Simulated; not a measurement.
# Cs2Lu2Ir2Au6, PBE +U: a self-consistent calculation at fixed positions

Program: an electronic-structure code (development build), plane waves with its own PAW datasets. The cell is a known structure type with other elements put in, then strained and with its atoms displaced. It was generated, and needn't be a real material.

## Input

Lengths are in Å, energies in eV and positions fractional. Keys for the starting density, mixing and convergence are left out.

```yaml
crystal:
  lattice:
    - [4.111243, 0.079305, -0.033235]
    - [1.905354, -7.604039, -0.109471]
    - [0.08729, -0.128708, -10.609714]
  atoms:
    - { symbol: Cs, position: [0.695296, 0.524396, 0.262683] }
    - { symbol: Cs, position: [0.244203, 0.465095, 0.739232] }
    - { symbol: Lu, position: [0.054649, 0.00606, 0.495191] }
    - { symbol: Lu, position: [0.005612, 0.000333, 0.996399] }
    - { symbol: Ir, position: [0.430215, 0.090948, 0.263353] }
    - { symbol: Ir, position: [0.572277, 0.893048, 0.735993] }
    - { symbol: Au, position: [0.386413, 0.254717, 0.447099] }
    - { symbol: Au, position: [0.66732, 0.748897, 0.959246] }
    - { symbol: Au, position: [0.623861, 0.754253, 0.539196] }
    - { symbol: Au, position: [0.358365, 0.199843, 0.05656] }
    - { symbol: Au, position: [0.029338, 0.869588, 0.243684] }
    - { symbol: Au, position: [0.933678, 0.137857, 0.755859] }
kpoints:
  mp_grid: { grid: [5, 3, 2], shift: [0.5, 0.0, 0.0] }
magnetization:
  spin_polarized: false
scf:
  occupations: { method: methfessel_paxton, width: 0.1001 }
  lower_state_search: "off"
hamiltonian:
  pseudopotentials: { kind: paw }
  xc: pbe
  hubbard:
    projectors: all-electron-ortho-atomic
    sites: [{ species: Au, l: d, u_eff: 3.87 }]
basis:
  ecutwfc: 420
```

## Result

- Free energy: -143566.1602 eV per cell, -11963.8467 eV per atom (its zero depends on the PAW datasets)
- Energy extrapolated to zero smearing: -143566.1606 eV per cell
- Valence electrons: 216
- k-points at the start of the run: 16
- Spin: not polarised

Electrons near each atom are the smooth valence density's integral over a sphere (radii in Å: Cs 1.40, Lu 1.40, Ir 1.40, Au 1.40). The spheres may overlap, only waves up to 11 Å⁻¹ are summed, and the values aren't ionic charges.

| Atom | Electrons |
|---|---|
| Cs 1 | 6.70 |
| Cs 2 | 6.70 |
| Lu 3 | 22.84 |
| Lu 4 | 23.00 |
| Ir 5 | 16.17 |
| Ir 6 | 15.89 |
| Au 7 | 18.11 |
| Au 8 | 17.92 |
| Au 9 | 18.05 |
| Au 10 | 18.18 |
| Au 11 | 17.95 |
| Au 12 | 17.92 |

Eigenvalues of the Hubbard occupation matrices (for one spin):

- Au 7 5d: 0.96 0.97 0.98 0.98 0.98
- Au 8 5d: 0.97 0.97 0.98 0.98 0.99
- Au 9 5d: 0.96 0.97 0.98 0.98 0.98
- Au 10 5d: 0.95 0.96 0.96 0.97 0.98
- Au 11 5d: 0.96 0.97 0.98 0.98 0.99
- Au 12 5d: 0.96 0.97 0.98 0.99 0.99

Long-wave Fourier components of the smooth valence density, as its integral over the cell times exp(-iG·r), in electrons:

| h k l | d, Å | Re | Im |
|---|---|---|---|
| 0 0 1 | 10.606 | -2.76 | -3.39 |
| 0 1 0 | 7.638 | 85.9 | 0.22 |
| 0 1 1 | 6.272 | -4.58 | -1.55 |
| 0 1 -1 | 6.126 | 13.7 | 4.69 |
| 0 0 2 | 5.303 | 23.9 | 1.94 |
| 0 1 2 | 4.407 | 17.1 | 1.06 |
| 0 1 -2 | 4.306 | 9.19 | 4.17 |
| 1 0 0 | 4.007 | 4.22 | -2.28 |
| 1 1 0 | 3.929 | -7.58 | -7.80 |
| 0 2 0 | 3.819 | -2.06 | -6.95 |
| 1 0 1 | 3.761 | -13.5 | 9.46 |
| 1 0 -1 | 3.736 | 31.0 | 3.63 |
| 1 1 1 | 3.712 | 17.4 | 5.13 |
| 1 1 -1 | 3.657 | -20.2 | 2.31 |

This state isn't known to be the ground state.
